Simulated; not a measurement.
# NCH5, BLYP: a self-consistent calculation at fixed positions

Program: an electronic-structure code (development build), plane waves with its own PAW datasets. The system is an isolated atom, molecule or cluster in a periodic box.

## Input

Lengths are in Å, energies in eV and positions fractional. Keys for the starting density, mixing and convergence are left out.

```yaml
crystal:
  lattice:
    - [11.513615, 0.0, 0.0]
    - [0.0, 11.980919, 0.0]
    - [0.0, 0.0, 11.146756]
  atoms:
    - { symbol: "N", position: [0.565230664, 0.449576047, 0.466055348] }
    - { symbol: C, position: [0.497506163, 0.543708253, 0.499395328] }
    - { symbol: H, position: [0.591489211, 0.408066138, 0.540869871] }
    - { symbol: H, position: [0.506260539, 0.39257722, 0.421955575] }
    - { symbol: H, position: [0.526946161, 0.60742278, 0.431936218] }
    - { symbol: H, position: [0.518678469, 0.573999436, 0.578044425] }
    - { symbol: H, position: [0.408510789, 0.534958673, 0.491375482] }
kpoints:
  mp_grid: { grid: [1, 1, 1], shift: [0.0, 0.0, 0.0] }
magnetization:
  spin_polarized: false
scf:
  occupations: { method: fermi_dirac }
  lower_state_search: "off"
hamiltonian:
  pseudopotentials: { kind: paw }
  xc: blyp
basis:
  ecutwfc: 420
```

## Result

- Free energy: -717.1181 eV per cell, -102.4454 eV per atom (its zero depends on the PAW datasets)
- Energy extrapolated to zero smearing: -717.1181 eV per cell
- Valence electrons: 14
- k-points at the start of the run: 1
- Spin: not polarised

Electrons near each atom are the smooth valence density's integral over a sphere (radii in Å: N 1.02, C 1.06, H 0.66). The spheres may overlap, only waves up to 11 Å⁻¹ are summed, and the values aren't ionic charges.

| Atom | Electrons |
|---|---|
| N 1 | 5.45 |
| C 2 | 4.94 |
| H 3 | 0.97 |
| H 4 | 0.87 |
| H 5 | 0.85 |
| H 6 | 1.04 |
| H 7 | 0.96 |

Long-wave Fourier components of the smooth valence density, as its integral over the cell times exp(-iG·r), in electrons:

| h k l | d, Å | Re | Im |
|---|---|---|---|
| 0 1 0 | 11.981 | -12.5 | -0.31 |
| 1 0 0 | 11.514 | -12.8 | 2.29 |
| 0 0 1 | 11.147 | -13.1 | -1.34 |
| 1 1 0 | 8.302 | 12.3 | -1.88 |
| 1 -1 0 | 8.302 | 10.5 | -2.15 |
| 0 1 1 | 8.161 | 11.3 | 1.45 |
| 0 1 -1 | 8.161 | 12.1 | -0.86 |
| 1 0 1 | 8.008 | 12.3 | -0.91 |
| 1 0 -1 | 8.008 | 11.6 | -3.32 |
| 1 1 1 | 6.658 | -11.5 | 0.60 |
| 1 1 -1 | 6.658 | -11.6 | 2.86 |
| 1 -1 1 | 6.658 | -10.6 | 1.06 |
| 1 -1 -1 | 6.658 | -9.12 | 2.93 |
| 0 2 0 | 5.990 | 8.80 | 0.52 |

This state isn't known to be the ground state.
